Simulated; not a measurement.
# Hg2Se4B, r2SCAN: a self-consistent calculation at fixed positions

Program: an electronic-structure code (development build), plane waves with its own PAW datasets. The cell is a known structure type with other elements put in, then strained and with its atoms displaced. It was generated, and needn't be a real material.

## Input

Lengths are in Å, energies in eV and positions fractional. Keys for the starting density, mixing and convergence are left out.

```yaml
crystal:
  lattice:
    - [-0.044104, 5.448906, -0.014121]
    - [5.681899, -0.044104, 0.108958]
    - [2.709912, 2.716526, -5.425951]
  atoms:
    - { symbol: Hg, position: [0.490104, 0.508616, 0.996914] }
    - { symbol: Hg, position: [0.25098, 0.75586, 0.480201] }
    - { symbol: Se, position: [0.887262, 0.322441, 0.773834] }
    - { symbol: Se, position: [0.703467, 0.645837, 0.214004] }
    - { symbol: Se, position: [0.334154, 0.906511, 0.790039] }
    - { symbol: Se, position: [0.098635, 0.123239, 0.224146] }
    - { symbol: B, position: [0.75667, 0.268325, 0.494202] }
kpoints:
  mp_grid: { grid: [4, 4, 4], shift: [0.0, 0.0, 0.0] }
magnetization:
  spin_polarized: false
scf:
  occupations: { method: fermi_dirac }
  lower_state_search: "off"
hamiltonian:
  pseudopotentials: { kind: paw }
  xc: r2scan
basis:
  ecutwfc: 500
```

## Result

- Free energy: -49723.2584 eV per cell, -7103.3226 eV per atom (its zero depends on the PAW datasets)
- Energy extrapolated to zero smearing: -49723.1953 eV per cell
- Valence electrons: 107
- k-points at the start of the run: 36
- Spin: not polarised

Electrons near each atom are the smooth valence density's integral over a sphere (radii in Å: Hg 1.40, Se 1.40, B 1.15). The spheres may overlap, only waves up to 11 Å⁻¹ are summed, and the values aren't ionic charges.

| Atom | Electrons |
|---|---|
| Hg 1 | 18.79 |
| Hg 2 | 18.67 |
| Se 3 | 14.95 |
| Se 4 | 14.99 |
| Se 5 | 14.91 |
| Se 6 | 15.00 |
| B 7 | 2.15 |

Long-wave Fourier components of the smooth valence density, as its integral over the cell times exp(-iG·r), in electrons:

| h k l | d, Å | Re | Im |
|---|---|---|---|
| 0 0 1 | 5.470 | 8.83 | -1.90 |
| 0 1 0 | 5.122 | -9.40 | 12.0 |
| 0 1 1 | 4.961 | -7.32 | -9.31 |
| 1 0 1 | 4.886 | -10.1 | 9.41 |
| 1 0 0 | 4.868 | -5.80 | -13.1 |
| 1 -1 0 | 3.962 | -0.40 | -1.91 |
| 1 1 1 | 3.901 | -0.16 | -1.02 |
| 1 -1 1 | 3.257 | 26.0 | -39.0 |
| 1 1 0 | 3.212 | 26.5 | -43.2 |
| 1 -1 -1 | 3.163 | 29.1 | 40.0 |
| 1 1 2 | 3.141 | 28.8 | 45.2 |
| 0 1 -1 | 3.124 | -18.2 | -12.7 |
| 1 0 2 | 3.037 | -13.2 | -16.0 |
| 1 0 -1 | 3.024 | -16.4 | 13.6 |

This state isn't known to be the ground state.
